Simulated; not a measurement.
# NaFeZr2F11V, a composed functional: a self-consistent calculation at fixed positions

Program: an electronic-structure code (development build), plane waves with its own PAW datasets. The cell is a crystal's, with a point defect. It was generated, and needn't be a real material.

## Input

Lengths are in Å, energies in eV and positions fractional. Keys for the starting density, mixing and convergence are left out.

```yaml
crystal:
  lattice:
    - [4.645481, 3.387805, 0.089728]
    - [4.638339, -3.37819, -0.114254]
    - [3.52719, -0.207096, -7.162841]
  atoms:
    - { symbol: Na, position: [0.996649, 0.008847, 0.991338] }
    - { symbol: Fe, position: [0.001525, 0.994172, 0.494475] }
    - { symbol: Zr, position: [0.508513, 0.510117, 0.761131] }
    - { symbol: Zr, position: [0.506389, 0.505658, 0.231449] }
    - { symbol: F, position: [0.499732, 0.492581, 0.498172] }
    - { symbol: F, position: [0.343992, 0.66252, 0.984114] }
    - { symbol: F, position: [0.691943, 0.321212, 0.999747] }
    - { symbol: F, position: [0.248049, 0.252614, 0.348151] }
    - { symbol: F, position: [0.753653, 0.741031, 0.651593] }
    - { symbol: F, position: [0.267665, 0.247868, 0.890452] }
    - { symbol: F, position: [0.735334, 0.728102, 0.111038] }
    - { symbol: F, position: [0.236898, 0.813886, 0.685855] }
    - { symbol: F, position: [0.186001, 0.758711, 0.318621] }
    - { symbol: F, position: [0.798011, 0.20278, 0.305102] }
    - { symbol: F, position: [0.823842, 0.224922, 0.694064] }
    - { symbol: V, position: [0.546641, 0.059123, 0.628125] }
kpoints:
  mp_grid: { grid: [4, 4, 3], shift: [0.0, 0.0, 0.0] }
magnetization:
  spin_polarized: false
scf:
  occupations: { method: fermi_dirac }
  lower_state_search: "off"
hamiltonian:
  pseudopotentials: { kind: paw }
  xc: { exchange: rpw86, correlation: pbe }
total_charge: -1
basis:
  ecutwfc: 420
```

## Result

- Free energy: -26352.4573 eV per cell, -1647.0286 eV per atom (its zero depends on the PAW datasets)
- Energy extrapolated to zero smearing: -26352.2088 eV per cell
- Valence electrons: 140
- k-points at the start of the run: 26
- Spin: not polarised

Electrons near each atom are the smooth valence density's integral over a sphere (radii in Å: Na 1.40, Fe 1.40, Zr 1.40, F 0.96, V 1.40). The spheres may overlap, only waves up to 11 Å⁻¹ are summed, and the values aren't ionic charges.

| Atom | Electrons |
|---|---|
| Na 1 | 8.49 |
| Fe 2 | 15.69 |
| Zr 3 | 10.56 |
| Zr 4 | 10.49 |
| F 5 | 6.79 |
| F 6 | 6.77 |
| F 7 | 6.76 |
| F 8 | 6.72 |
| F 9 | 6.86 |
| F 10 | 6.73 |
| F 11 | 6.79 |
| F 12 | 6.77 |
| F 13 | 6.73 |
| F 14 | 6.77 |
| F 15 | 6.74 |
| V 16 | 12.46 |

Long-wave Fourier components of the smooth valence density, as its integral over the cell times exp(-iG·r), in electrons:

| h k l | d, Å | Re | Im |
|---|---|---|---|
| 0 0 1 | 7.144 | -13.6 | 9.07 |
| 1 0 0 | 5.318 | -12.1 | 4.26 |
| 0 1 0 | 5.173 | 6.12 | -4.05 |
| 0 1 1 | 5.030 | -16.6 | 9.47 |
| 1 0 1 | 4.854 | -7.43 | -8.94 |
| 1 1 1 | 4.588 | -3.62 | -11.9 |
| 1 1 0 | 4.158 | 45.9 | 1.69 |
| 1 0 -1 | 3.850 | -0.69 | 7.89 |
| 0 1 -1 | 3.666 | -15.1 | -6.66 |
| 1 1 2 | 3.619 | 8.82 | 11.9 |
| 0 0 2 | 3.572 | 4.40 | -6.72 |
| 0 1 2 | 3.517 | 34.8 | -7.09 |
| 1 -1 0 | 3.378 | 25.7 | 0.34 |
| 1 0 2 | 3.357 | 41.5 | 9.84 |

This state isn't known to be the ground state.
